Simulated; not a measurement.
# TbO2, PBEsol +U: a self-consistent calculation at fixed positions

Program: an electronic-structure code (development build), plane waves with its own PAW datasets. The cell is a known structure type with other elements put in, at an estimated volume. It was generated, and needn't be a real material.

## Input

Lengths are in Å, energies in eV and positions fractional. Keys for the starting density, mixing and convergence are left out.

```yaml
crystal:
  lattice:
    - [0.0, 2.53836602, 2.53836602]
    - [2.53836602, 0.0, 2.53836602]
    - [2.53836602, 2.53836602, 0.0]
  atoms:
    - { symbol: Tb, position: [0.0, 0.0, 0.0], spin: 7.0 }
    - { symbol: O, position: [0.25, 0.25, 0.25] }
    - { symbol: O, position: [0.75, 0.75, 0.75] }
kpoints:
  mp_grid: { grid: [6, 6, 6], shift: [0.0, 0.0, 0.0] }
magnetization:
  spin_polarized: true
scf:
  occupations: { method: gaussian, width: 0.0371 }
hamiltonian:
  pseudopotentials: { kind: paw }
  xc: pbesol
  hubbard:
    projectors: all-electron-ortho-atomic
    sites: [{ species: Tb, l: f, u_eff: 4.01 }]
basis:
  ecutwfc: 420
```

## Result

- Free energy: -10961.7842 eV per cell, -3653.9281 eV per atom (its zero depends on the PAW datasets)
- Energy extrapolated to zero smearing: -10961.7842 eV per cell
- Valence electrons: 31
- k-points at the start of the run: 16
- Spin: collinear
- Total spin moment of the cell: about 7.0 μB

Electrons near each atom are the smooth valence density's integral over a sphere (radii in Å: Tb 1.40, O 0.95). The spheres may overlap, only waves up to 11 Å⁻¹ are summed, and the values aren't ionic charges. The spin moments are the program's own, from other spheres that don't overlap.

| Atom | Electrons | Spin moment, μB |
|---|---|---|
| Tb 1 | 17.17 | 6.43 |
| O 2 | 5.78 | 0.22 |
| O 3 | 5.78 | 0.22 |

Eigenvalues of the Hubbard occupation matrices (spin up; spin down):

- Tb 1 4f: 1.00 1.00 1.00 1.00 1.00 1.00 1.00; 0.03 0.03 0.03 0.09 0.09 0.09 0.25

Long-wave Fourier components of the smooth valence density, as its integral over the cell times exp(-iG·r), in electrons:

| h k l | d, Å | Re | Im |
|---|---|---|---|
| 0 0 1 | 2.931 | 11.2 | 0.00 |
| 0 1 0 | 2.931 | 11.2 | 0.00 |
| 1 0 0 | 2.931 | 11.2 | 0.00 |
| 1 1 1 | 2.931 | 11.2 | 0.00 |
| 0 1 1 | 2.538 | 1.81 | 0.00 |
| 1 0 1 | 2.538 | 1.81 | 0.00 |
| 1 1 0 | 2.538 | 1.81 | 0.00 |
| 0 1 -1 | 1.795 | 11.4 | 0.00 |
| 1 0 -1 | 1.795 | 11.4 | 0.00 |
| 1 1 2 | 1.795 | 11.4 | 0.00 |
| 1 2 1 | 1.795 | 11.4 | 0.00 |
| 1 -1 0 | 1.795 | 11.4 | 0.00 |
| 2 1 1 | 1.795 | 11.4 | 0.00 |
| 0 1 2 | 1.531 | 4.65 | 0.00 |

This state isn't known to be the ground state. An open f shell has many self-consistent states, and a run often ends in a higher one.
